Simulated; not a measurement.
# FZrTe6, a composed functional: a self-consistent calculation at fixed positions

Program: an electronic-structure code (development build), plane waves with its own PAW datasets. The cell is a known structure type with other elements put in, then strained and with its atoms displaced. It was generated, and needn't be a real material.

## Input

Lengths are in Å, energies in eV and positions fractional. Keys for the starting density, mixing and convergence are left out.

```yaml
crystal:
  lattice:
    - [7.436907, 0.213277, 0.250708]
    - [-3.533749, 5.980464, -0.039848]
    - [-3.443115, 2.006582, 5.876503]
  atoms:
    - { symbol: F, position: [0.011041, 0.003785, 0.998081] }
    - { symbol: Zr, position: [0.517943, 0.52093, 0.517263] }
    - { symbol: Te, position: [0.165843, 0.24412, 0.250965] }
    - { symbol: Te, position: [0.752893, 0.663425, 0.238005] }
    - { symbol: Te, position: [0.339504, 0.824227, 0.24161] }
    - { symbol: Te, position: [0.846177, 0.753454, 0.738505] }
    - { symbol: Te, position: [0.261192, 0.307846, 0.763092] }
    - { symbol: Te, position: [0.660768, 0.142428, 0.777715] }
kpoints:
  mp_grid: { grid: [2, 2, 2], shift: [0, 0, 0] }
magnetization:
  spin_polarized: false
scf:
  occupations: { method: fermi_dirac, width: 0.0469 }
hamiltonian:
  pseudopotentials: { kind: paw }
  xc: { exchange: pbe, correlation: pbe, exx: { coeff: 0.387 } }
basis:
  ecutwfc: 420
```

## Result

The hybrid ran on the mesh above. Its free energy and density were then corrected to a 3×3×3 mesh, by adding the change that a PBE run showed between the two meshes.

- Free energy: -46901.4153 eV per cell, -5862.6769 eV per atom (its zero depends on the PAW datasets)
- Valence electrons: 115
- k-points at the start of the run: 8
- Spin: not polarised

Electrons near each atom are the smooth valence density's integral over a sphere (radii in Å: F 0.96, Zr 1.40, Te 1.40). The spheres may overlap, only waves up to 11 Å⁻¹ are summed, and the values aren't ionic charges.

| Atom | Electrons |
|---|---|
| F 1 | 6.72 |
| Zr 2 | 10.50 |
| Te 3 | 13.82 |
| Te 4 | 13.88 |
| Te 5 | 14.03 |
| Te 6 | 14.04 |
| Te 7 | 13.97 |
| Te 8 | 13.88 |

Long-wave Fourier components of the smooth valence density, as its integral over the cell times exp(-iG·r), in electrons:

| h k l | d, Å | Re | Im |
|---|---|---|---|
| 1 0 0 | 6.256 | -3.86 | 0.17 |
| 0 0 1 | 5.961 | 1.04 | 0.91 |
| 1 -1 -1 | 5.758 | -7.49 | -2.07 |
| 0 1 0 | 5.711 | 0.57 | 1.62 |
| 1 -1 0 | 5.188 | 35.4 | -1.56 |
| 0 1 1 | 5.086 | 34.7 | -0.39 |
| 1 0 -1 | 5.082 | 31.0 | 0.18 |
| 1 0 1 | 3.816 | -3.79 | -1.69 |
| 2 -1 -1 | 3.707 | -14.0 | 2.41 |
| 1 1 0 | 3.645 | -14.9 | -1.71 |
| 0 1 -1 | 3.559 | -1.99 | -5.47 |
| 1 -1 -2 | 3.548 | -1.45 | 5.76 |
| 1 -2 -1 | 3.472 | -12.1 | 3.30 |
| 2 -1 0 | 3.249 | 34.8 | -4.04 |

This state isn't known to be the ground state.
